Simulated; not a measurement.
# Ge2CaTl2, a composed functional: a self-consistent calculation at fixed positions

Program: an electronic-structure code (development build), plane waves with its own PAW datasets. The cell is a known structure type with other elements put in, then strained and with its atoms displaced. It was generated, and needn't be a real material.

## Input

Lengths are in Å, energies in eV and positions fractional. Keys for the starting density, mixing and convergence are left out.

```yaml
crystal:
  lattice:
    - [0.063267, 4.438889, 0.103747]
    - [4.629481, 0.063267, -0.264163]
    - [2.686774, 2.117389, -6.166803]
  atoms:
    - { symbol: Ge, position: [0.329511, 0.330995, 0.276722] }
    - { symbol: Ge, position: [0.592867, 0.639692, 0.779075] }
    - { symbol: Ca, position: [0.103503, 0.981417, 0.999985] }
    - { symbol: Tl, position: [0.694574, 0.237956, 0.550211] }
    - { symbol: Tl, position: [0.227134, 0.628637, 0.52978] }
kpoints:
  mp_grid: { grid: [4, 4, 3], shift: [0.5, 0.0, 0.5] }
magnetization:
  spin_polarized: false
scf:
  occupations: { method: cold, width: 0.0151 }
  lower_state_search: "off"
hamiltonian:
  pseudopotentials: { kind: paw }
  xc: { exchange: { rpw86: 0.72, b88: 0.28 }, correlation: pbe }
basis:
  ecutwfc: 420
```

## Result

- Free energy: -33501.8966 eV per cell, -6700.3793 eV per atom (its zero depends on the PAW datasets)
- Energy extrapolated to zero smearing: -33501.8966 eV per cell
- Valence electrons: 64
- k-points at the start of the run: 24
- Spin: not polarised

Electrons near each atom are the smooth valence density's integral over a sphere (radii in Å: Ge 1.40, Ca 1.40, Tl 1.40). The spheres may overlap, only waves up to 11 Å⁻¹ are summed, and the values aren't ionic charges.

| Atom | Electrons |
|---|---|
| Ge 1 | 12.90 |
| Ge 2 | 12.98 |
| Ca 3 | 8.40 |
| Tl 4 | 11.55 |
| Tl 5 | 11.52 |

Long-wave Fourier components of the smooth valence density, as its integral over the cell times exp(-iG·r), in electrons:

| h k l | d, Å | Re | Im |
|---|---|---|---|
| 0 0 1 | 6.052 | -12.6 | 5.37 |
| 0 1 1 | 4.477 | -4.59 | 3.72 |
| 1 0 0 | 4.229 | -11.2 | -8.54 |
| 0 1 0 | 4.151 | -11.5 | -2.86 |
| 1 0 1 | 4.101 | -10.6 | -5.37 |
| 1 1 1 | 3.246 | 11.4 | -5.66 |
| 0 1 2 | 3.222 | 9.94 | -1.56 |
| 1 -1 0 | 3.145 | 10.6 | 1.21 |
| 1 0 -1 | 3.058 | 19.6 | 3.48 |
| 0 0 2 | 3.026 | -0.61 | 0.08 |
| 1 -1 -1 | 2.927 | 18.3 | -1.99 |
| 1 1 2 | 2.916 | 21.6 | -0.81 |
| 1 0 2 | 2.916 | 17.2 | -4.73 |
| 0 1 -1 | 2.877 | 23.0 | 6.97 |

This state isn't known to be the ground state.
